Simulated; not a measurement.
# CrF5Mg, r2SCAN: a self-consistent calculation at fixed positions

Program: an electronic-structure code (development build), plane waves with its own PAW datasets. The cell is a crystal's, with a point defect. It was generated, and needn't be a real material.

## Input

Lengths are in Å, energies in eV and positions fractional. Keys for the starting density, mixing and convergence are left out.

```yaml
crystal:
  lattice:
    - [4.968331, -0.005527, -0.005166]
    - [-2.488952, 4.327751, 0.000729]
    - [-0.001255, -2.885164, 4.293971]
  atoms:
    - { symbol: Cr, position: [0.985392, 0.991935, 0.97667] }
    - { symbol: F, position: [0.23738, 0.882877, 0.74814] }
    - { symbol: F, position: [0.851943, 0.117292, 0.778804] }
    - { symbol: F, position: [0.774967, 0.110062, 0.244434] }
    - { symbol: F, position: [0.145865, 0.868656, 0.226898] }
    - { symbol: F, position: [0.346026, 0.522799, 0.259522] }
    - { symbol: Mg, position: [0.507069, 0.008079, 0.463504] }
kpoints:
  mp_grid: { grid: [5, 5, 4], shift: [0.5, 0.0, 0.5] }
magnetization:
  spin_polarized: false
scf:
  occupations: { method: fermi_dirac }
  lower_state_search: "off"
hamiltonian:
  pseudopotentials: { kind: paw }
  xc: r2scan
total_charge: 1
basis:
  ecutwfc: 500
```

## Result

- Free energy: -9365.3919 eV per cell, -1337.9131 eV per atom (its zero depends on the PAW datasets)
- Energy extrapolated to zero smearing: -9365.2488 eV per cell
- Valence electrons: 58
- k-points at the start of the run: 50
- Spin: not polarised

Electrons near each atom are the smooth valence density's integral over a sphere (radii in Å: Cr 1.40, F 0.96, Mg 1.40). The spheres may overlap, only waves up to 11 Å⁻¹ are summed, and the values aren't ionic charges.

| Atom | Electrons |
|---|---|
| Cr 1 | 14.50 |
| F 2 | 6.69 |
| F 3 | 6.75 |
| F 4 | 6.78 |
| F 5 | 6.74 |
| F 6 | 6.72 |
| Mg 7 | 10.57 |

Long-wave Fourier components of the smooth valence density, as its integral over the cell times exp(-iG·r), in electrons:

| h k l | d, Å | Re | Im |
|---|---|---|---|
| 0 0 1 | 4.293 | 4.73 | -6.86 |
| 0 1 -1 | 4.101 | 3.47 | -5.59 |
| 1 -1 0 | 4.091 | -3.15 | 6.50 |
| 1 0 0 | 4.079 | 8.13 | -4.04 |
| 0 1 0 | 3.589 | 29.0 | 1.62 |
| 1 0 -1 | 3.582 | 20.9 | -4.71 |
| 1 -1 1 | 3.581 | 20.0 | 0.89 |
| 0 1 -2 | 2.584 | 2.29 | -5.91 |
| 1 -1 -1 | 2.582 | 11.3 | 0.10 |
| 1 0 1 | 2.575 | 13.6 | 6.23 |
| 1 -2 1 | 2.496 | 5.05 | 5.43 |
| 1 1 -1 | 2.491 | 6.98 | 1.50 |
| 2 -1 0 | 2.484 | -0.31 | -2.43 |
| 1 0 -2 | 2.212 | -0.31 | 5.45 |

This state isn't known to be the ground state.
